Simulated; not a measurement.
# Ti8, r2SCAN: a self-consistent calculation at fixed positions

Program: an electronic-structure code (development build), plane waves with its own PAW datasets. The cell is strained, with displaced atoms. It was generated, and needn't be a real material.

## Input

Lengths are in Å, energies in eV and positions fractional. Keys for the starting density, mixing and convergence are left out.

```yaml
crystal:
  lattice:
    - [2.911206, 5.119069, -0.042543]
    - [-3.057158, 5.203334, -0.063982]
    - [0.017027, -0.048848, 4.837933]
  atoms:
    - { symbol: Ti, position: [0.186714, 0.161551, 0.23656] }
    - { symbol: Ti, position: [0.17726, 0.66907, 0.243306] }
    - { symbol: Ti, position: [0.676023, 0.185041, 0.2637] }
    - { symbol: Ti, position: [0.658598, 0.690617, 0.268285] }
    - { symbol: Ti, position: [0.344088, 0.310049, 0.781833] }
    - { symbol: Ti, position: [0.298046, 0.825688, 0.723894] }
    - { symbol: Ti, position: [0.836423, 0.325643, 0.740041] }
    - { symbol: Ti, position: [0.850762, 0.828706, 0.759196] }
kpoints:
  mp_grid: { grid: [4, 4, 4], shift: [0.5, 0.0, 0.5] }
magnetization:
  spin_polarized: false
scf:
  occupations: { method: methfessel_paxton, width: 0.0147 }
  lower_state_search: "off"
hamiltonian:
  pseudopotentials: { kind: paw }
  xc: r2scan
basis:
  ecutwfc: 500
```

## Result

- Free energy: -20034.1714 eV per cell, -2504.2714 eV per atom (its zero depends on the PAW datasets)
- Energy extrapolated to zero smearing: -20034.1714 eV per cell
- Valence electrons: 96
- k-points at the start of the run: 32
- Spin: not polarised

Electrons near each atom are the smooth valence density's integral over a sphere (radii in Å: Ti 1.40). The spheres may overlap, only waves up to 11 Å⁻¹ are summed, and the values aren't ionic charges.

| Atom | Electrons |
|---|---|
| Ti 1 | 10.80 |
| Ti 2 | 10.84 |
| Ti 3 | 10.81 |
| Ti 4 | 10.76 |
| Ti 5 | 10.79 |
| Ti 6 | 10.86 |
| Ti 7 | 10.79 |
| Ti 8 | 10.82 |

Long-wave Fourier components of the smooth valence density, as its integral over the cell times exp(-iG·r), in electrons:

| h k l | d, Å | Re | Im |
|---|---|---|---|
| 0 1 0 | 5.229 | 1.81 | -0.12 |
| 1 1 0 | 5.159 | 2.91 | 1.37 |
| 1 0 0 | 5.103 | 0.90 | -2.10 |
| 0 0 1 | 4.837 | -0.43 | -0.21 |
| 0 1 -1 | 3.580 | -1.15 | -2.71 |
| 1 1 -1 | 3.565 | -0.83 | 1.55 |
| 0 1 1 | 3.523 | 0.15 | -2.07 |
| 1 0 -1 | 3.518 | 0.69 | -6.06 |
| 1 0 1 | 3.503 | 0.79 | 1.00 |
| 1 1 1 | 3.494 | -4.11 | 4.70 |
| 1 2 0 | 3.017 | -1.01 | 1.00 |
| 1 -1 0 | 2.983 | -0.39 | -3.03 |
| 2 1 0 | 2.944 | 1.21 | -0.07 |
| 0 2 0 | 2.615 | -31.0 | -0.02 |

This state isn't known to be the ground state.
